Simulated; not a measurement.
# K8Te8Na3TbIn4, r2SCAN +U: a self-consistent calculation at fixed positions

Program: an electronic-structure code (development build), plane waves with its own PAW datasets. The cell is a crystal's, with a point defect. It was generated, and needn't be a real material.

## Input

Lengths are in Å, energies in eV and positions fractional. Keys for the starting density, mixing and convergence are left out.

```yaml
crystal:
  lattice:
    - [-3.929344, -8.510668, 10.897067]
    - [7.395307, 0.120499, -0.064683]
    - [3.800399, 8.25873, 3.400475]
  atoms:
    - { symbol: K, position: [0.107365, 0.394847, 0.798776] }
    - { symbol: K, position: [0.571468, 0.422359, 0.21468] }
    - { symbol: K, position: [0.44958, 0.598626, 0.77074] }
    - { symbol: K, position: [0.901003, 0.625297, 0.275843] }
    - { symbol: K, position: [0.179629, 0.067205, 0.538157] }
    - { symbol: K, position: [0.654883, 0.061976, 0.007288] }
    - { symbol: K, position: [0.328685, 0.961392, 0.970073] }
    - { symbol: K, position: [0.842794, 0.993329, 0.491145] }
    - { symbol: Te, position: [0.167325, 0.560241, 0.384348] }
    - { symbol: Te, position: [0.738008, 0.671234, 0.879894] }
    - { symbol: Te, position: [0.308136, 0.379881, 0.131134] }
    - { symbol: Te, position: [0.786339, 0.403908, 0.594753] }
    - { symbol: Te, position: [0.032039, 0.825084, 0.876479] }
    - { symbol: Te, position: [0.544504, 0.811664, 0.324258] }
    - { symbol: Te, position: [0.453742, 0.226363, 0.671017] }
    - { symbol: Te, position: [0.951205, 0.250413, 0.115373] }
    - { symbol: Na, position: [0.111702, 0.055397, 0.090674] }
    - { symbol: Na, position: [0.631408, 0.032392, 0.634939] }
    - { symbol: Tb, position: [0.386387, 0.0113, 0.359071], spin: 6.0 }
    - { symbol: Na, position: [0.877185, 0.045921, 0.822619] }
    - { symbol: In, position: [0.398794, 0.453681, 0.38891] }
    - { symbol: In, position: [0.867047, 0.482412, 0.884056] }
    - { symbol: In, position: [0.133914, 0.496445, 0.152278] }
    - { symbol: In, position: [0.624204, 0.575951, 0.604376] }
kpoints:
  mp_grid: { grid: [2, 3, 2], shift: [0.0, 0.5, 0.0] }
magnetization:
  spin_polarized: true
scf:
  occupations: { method: fermi_dirac }
hamiltonian:
  pseudopotentials: { kind: paw }
  xc: r2scan
  hubbard:
    projectors: all-electron-ortho-atomic
    sites: [{ species: Tb, l: f, u_eff: 5.5 }]
basis:
  ecutwfc: 500
```

## Result

- Free energy: -105176.7811 eV per cell, -4382.3659 eV per atom (its zero depends on the PAW datasets)
- Energy extrapolated to zero smearing: -105176.6263 eV per cell
- Valence electrons: 298
- k-points at the start of the run: 8
- Spin: collinear

Electrons near each atom are the smooth valence density's integral over a sphere (radii in Å: K 1.40, Te 1.40, Na 1.40, Tb 1.40, In 1.40). The spheres may overlap, only waves up to 11 Å⁻¹ are summed, and the values aren't ionic charges. The spin moments are the program's own, from other spheres that don't overlap.

| Atom | Electrons | Spin moment, μB |
|---|---|---|
| K 1 | 7.82 | 0.01 |
| K 2 | 7.84 | 0.05 |
| K 3 | 7.84 | 0.04 |
| K 4 | 7.81 | 0.00 |
| K 5 | 7.82 | 0.02 |
| K 6 | 7.82 | 0.00 |
| K 7 | 7.82 | 0.03 |
| K 8 | 7.81 | 0.00 |
| Te 9 | 14.32 | 0.01 |
| Te 10 | 14.27 | 0.00 |
| Te 11 | 14.27 | -0.01 |
| Te 12 | 14.18 | 0.00 |
| Te 13 | 14.19 | 0.00 |
| Te 14 | 14.23 | 0.00 |
| Te 15 | 14.24 | 0.03 |
| Te 16 | 14.37 | -0.01 |
| Na 17 | 8.28 | 0.01 |
| Na 18 | 8.28 | 0.04 |
| Tb 19 | 16.73 | 6.66 |
| Na 20 | 8.37 | 0.00 |
| In 21 | 11.72 | 0.04 |
| In 22 | 11.80 | -0.01 |
| In 23 | 11.80 | -0.01 |
| In 24 | 11.60 | 0.00 |

Eigenvalues of the Hubbard occupation matrices (spin up; spin down):

- Tb 19 4f: 1.00 1.00 1.00 1.00 1.00 1.00 1.00; 0.00 0.00 0.00 0.00 0.00 0.00 1.00

Long-wave Fourier components of the smooth valence density, as its integral over the cell times exp(-iG·r), in electrons:

| h k l | d, Å | Re | Im |
|---|---|---|---|
| 1 0 0 | 13.281 | -7.14 | -0.18 |
| 0 0 1 | 8.578 | 0.82 | -5.82 |
| 1 0 -1 | 8.255 | 98.5 | -7.95 |
| 1 -1 -1 | 6.829 | -28.7 | -7.26 |
| 0 1 0 | 6.667 | -26.8 | -12.3 |
| 2 0 0 | 6.641 | 8.68 | 10.9 |
| 1 0 1 | 6.476 | -1.43 | 7.50 |
| 1 -1 0 | 6.427 | 7.65 | -1.92 |
| 0 1 1 | 6.412 | -2.32 | 7.13 |
| 2 0 -1 | 6.074 | 3.18 | 7.34 |
| 2 -1 -1 | 5.782 | 3.49 | -9.09 |
| 1 1 0 | 5.579 | -24.5 | -4.49 |
| 2 -1 0 | 5.181 | -9.83 | 6.06 |
| 1 1 1 | 5.094 | 1.69 | 13.4 |

This state isn't known to be the ground state. An open f shell has many self-consistent states, and a run often ends in a higher one.
